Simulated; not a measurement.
# S2F2Cd2, PBE: a self-consistent calculation at fixed positions

Program: an electronic-structure code (development build), plane waves with its own PAW datasets. The cell is a known structure type with other elements put in, at an estimated volume. It was generated, and needn't be a real material.

## Input

Lengths are in Å, energies in eV and positions fractional. Keys for the starting density, mixing and convergence are left out.

```yaml
crystal:
  lattice:
    - [3.722005, 0.0, 0.0]
    - [0.0, 3.722005, 0.0]
    - [0.0, 0.0, 6.66019]
  atoms:
    - { symbol: S, position: [0.25, 0.25, 0.645] }
    - { symbol: S, position: [0.75, 0.75, 0.355] }
    - { symbol: F, position: [0.75, 0.25, 0.0] }
    - { symbol: F, position: [0.25, 0.75, 0.0] }
    - { symbol: Cd, position: [0.25, 0.25, 0.2295] }
    - { symbol: Cd, position: [0.75, 0.75, 0.7705] }
kpoints:
  mp_grid: { grid: [5, 5, 3], shift: [0.0, 0.0, 0.0] }
magnetization:
  spin_polarized: false
scf:
  occupations: { method: gaussian, width: 0.0241 }
  lower_state_search: "off"
hamiltonian:
  pseudopotentials: { kind: paw }
  xc: pbe
total_charge: 2
basis:
  ecutwfc: 420
```

## Result

- Free energy: -19946.3073 eV per cell, -3324.3845 eV per atom (its zero depends on the PAW datasets)
- Energy extrapolated to zero smearing: -19946.3065 eV per cell
- Valence electrons: 64
- k-points at the start of the run: 12
- Spin: not polarised

Electrons near each atom are the smooth valence density's integral over a sphere (radii in Å: S 1.32, F 0.96, Cd 1.40). The spheres may overlap, only waves up to 11 Å⁻¹ are summed, and the values aren't ionic charges.

| Atom | Electrons |
|---|---|
| S 1 | 4.67 |
| S 2 | 4.67 |
| F 3 | 6.55 |
| F 4 | 6.55 |
| Cd 5 | 18.39 |
| Cd 6 | 18.39 |

Long-wave Fourier components of the smooth valence density, as its integral over the cell times exp(-iG·r), in electrons:

| h k l | d, Å | Re | Im |
|---|---|---|---|
| 0 0 1 | 6.660 | 12.0 | 0.00 |
| 0 0 2 | 3.330 | -17.4 | 0.00 |
| 0 1 1 | 3.249 | -23.6 | 0.00 |
| 0 1 -1 | 3.249 | 23.6 | 0.00 |
| 1 0 1 | 3.249 | -23.6 | 0.00 |
| 1 0 -1 | 3.249 | 23.6 | 0.00 |
| 1 1 0 | 2.632 | -18.0 | 0.00 |
| 1 -1 0 | 2.632 | 18.0 | 0.00 |
| 0 1 2 | 2.482 | -8.95 | 0.00 |
| 0 1 -2 | 2.482 | 8.95 | 0.00 |
| 1 0 2 | 2.482 | -8.95 | 0.00 |
| 1 0 -2 | 2.482 | 8.95 | 0.00 |
| 1 1 1 | 2.448 | 8.50 | 0.00 |
| 1 1 -1 | 2.448 | 8.50 | 0.00 |

This state isn't known to be the ground state.
